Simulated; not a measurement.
# YOs2Si2, PBE with spin-orbit coupling: a self-consistent calculation at fixed positions

Program: an electronic-structure code (development build), plane waves with its own PAW datasets. The cell is strained, with displaced atoms. It was generated, and needn't be a real material.

## Input

Lengths are in Å, energies in eV and positions fractional. Keys for the starting density, mixing and convergence are left out.

```yaml
crystal:
  lattice:
    - [-0.004425, 4.246004, 0.061166]
    - [4.172989, -0.004425, 0.049177]
    - [2.026662, 2.049122, -4.954116]
  atoms:
    - { symbol: "Y", position: [0.022633, 0.06396, 0.966824] }
    - { symbol: Os, position: [0.771927, 0.27931, 0.502701] }
    - { symbol: Os, position: [0.274327, 0.786134, 0.523822] }
    - { symbol: Si, position: [0.306894, 0.428146, 0.205228] }
    - { symbol: Si, position: [0.586012, 0.578338, 0.789373] }
kpoints:
  mp_grid: { grid: [5, 5, 4], shift: [0.5, 0.0, 0.5] }
magnetization:
  noncollinear: true
  spin_orbit: true
scf:
  occupations: { method: fermi_dirac }
hamiltonian:
  pseudopotentials: { kind: paw_fr }
  xc: pbe
basis:
  ecutwfc: 420
```

## Result

- Free energy: -27949.5422 eV per cell, -5589.9084 eV per atom (its zero depends on the PAW datasets)
- Energy extrapolated to zero smearing: -27949.4804 eV per cell
- Valence electrons: 51
- k-points at the start of the run: 50
- Spin: spinor wavefunctions, with every site's spin moment under 0.01 μB

Electrons near each atom are the smooth valence density's integral over a sphere (radii in Å: Y 1.40, Os 1.40, Si 1.40). The spheres may overlap, only waves up to 11 Å⁻¹ are summed, and the values aren't ionic charges.

| Atom | Electrons |
|---|---|
| Y 1 | 8.92 |
| Os 2 | 14.94 |
| Os 3 | 14.81 |
| Si 4 | 3.95 |
| Si 5 | 4.16 |

Long-wave Fourier components of the smooth valence density, as its integral over the cell times exp(-iG·r), in electrons:

| h k l | d, Å | Re | Im |
|---|---|---|---|
| 0 0 1 | 5.007 | -16.5 | 3.88 |
| 1 0 0 | 3.949 | 4.32 | -1.78 |
| 0 1 0 | 3.884 | 3.29 | -2.70 |
| 1 0 1 | 3.868 | 5.17 | -1.14 |
| 0 1 1 | 3.820 | 2.20 | -0.72 |
| 1 -1 0 | 2.979 | -11.1 | 1.00 |
| 1 1 1 | 2.972 | -9.34 | 6.69 |
| 1 0 -1 | 2.661 | 4.00 | -1.22 |
| 0 1 -1 | 2.636 | 4.59 | -2.62 |
| 1 1 0 | 2.598 | 18.4 | -7.49 |
| 1 0 2 | 2.588 | 2.24 | 1.94 |
| 0 1 2 | 2.577 | 7.11 | -0.77 |
| 1 -1 -1 | 2.564 | 19.0 | 2.28 |
| 1 -1 1 | 2.556 | 19.5 | 1.82 |

This state isn't known to be the ground state.
